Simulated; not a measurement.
# Ba2CaTeO6, revPBE: a self-consistent calculation at fixed positions

Program: an electronic-structure code (development build), plane waves with its own PAW datasets. The cell is a slab in vacuum. It was generated, and needn't be a real material.

## Input

Lengths are in Å, energies in eV and positions fractional. Keys for the starting density, mixing and convergence are left out.

```yaml
crystal:
  lattice:
    - [5.72221, 0.0, 0.0]
    - [3.190908, -5.294363, 0.0]
    - [0.0, 0.0, 16.03798]
  atoms:
    - { symbol: Ba, position: [0.289489, 0.302534, 0.027806] }
    - { symbol: Ba, position: [0.960266, 0.975289, 0.183129] }
    - { symbol: Ca, position: [0.292431, 0.309953, 0.263285] }
    - { symbol: Te, position: [0.631019, 0.634793, 0.113414] }
    - { symbol: O, position: [0.462605, 0.49525, 0.180964] }
    - { symbol: O, position: [0.303678, 0.797337, 0.038308] }
    - { symbol: O, position: [0.77798, 0.775877, 0.04268] }
    - { symbol: O, position: [0.948365, 0.48378, 0.181473] }
    - { symbol: O, position: [0.784783, 0.312533, 0.042942] }
    - { symbol: O, position: [0.472466, 0.941501, 0.184515] }
kpoints:
  mp_grid: { grid: [4, 4, 1], shift: [0.0, 0.5, 0.0] }
magnetization:
  spin_polarized: false
scf:
  occupations: { method: fermi_dirac }
  lower_state_search: "off"
hamiltonian:
  pseudopotentials: { kind: paw }
  xc: revpbe
basis:
  ecutwfc: 420
```

## Result

- Free energy: -24134.4936 eV per cell, -2413.4494 eV per atom (its zero depends on the PAW datasets)
- Energy extrapolated to zero smearing: -24134.4385 eV per cell
- Valence electrons: 82
- k-points at the start of the run: 8
- Spin: not polarised

Electrons near each atom are the smooth valence density's integral over a sphere (radii in Å: Ba 1.40, Ca 1.40, Te 1.40, O 0.95). The spheres may overlap, only waves up to 11 Å⁻¹ are summed, and the values aren't ionic charges.

| Atom | Electrons |
|---|---|
| Ba 1 | 7.31 |
| Ba 2 | 7.36 |
| Ca 3 | 8.60 |
| Te 4 | 15.20 |
| O 5 | 5.72 |
| O 6 | 5.57 |
| O 7 | 5.68 |
| O 8 | 5.76 |
| O 9 | 5.59 |
| O 10 | 5.69 |

Long-wave Fourier components of the smooth valence density, as its integral over the cell times exp(-iG·r), in electrons:

| h k l | d, Å | Re | Im |
|---|---|---|---|
| 0 0 1 | 16.038 | 49.2 | -51.1 |
| 0 0 2 | 8.019 | -0.57 | -44.1 |
| 0 0 3 | 5.346 | -9.77 | -11.3 |
| 0 1 0 | 5.294 | -12.4 | 4.26 |
| 1 1 0 | 5.162 | -7.42 | -10.4 |
| 0 1 1 | 5.027 | -6.20 | 16.2 |
| 0 1 -1 | 5.027 | -9.02 | 0.07 |
| 1 1 1 | 4.914 | -6.45 | -5.56 |
| 1 1 -1 | 4.914 | 3.96 | -17.0 |
| 1 0 0 | 4.901 | -11.1 | 2.58 |
| 1 0 1 | 4.687 | -6.78 | 14.6 |
| 1 0 -1 | 4.687 | -7.16 | 0.12 |
| 0 1 2 | 4.418 | 11.8 | 14.3 |
| 0 1 -2 | 4.418 | -11.9 | -1.82 |

This state isn't known to be the ground state.
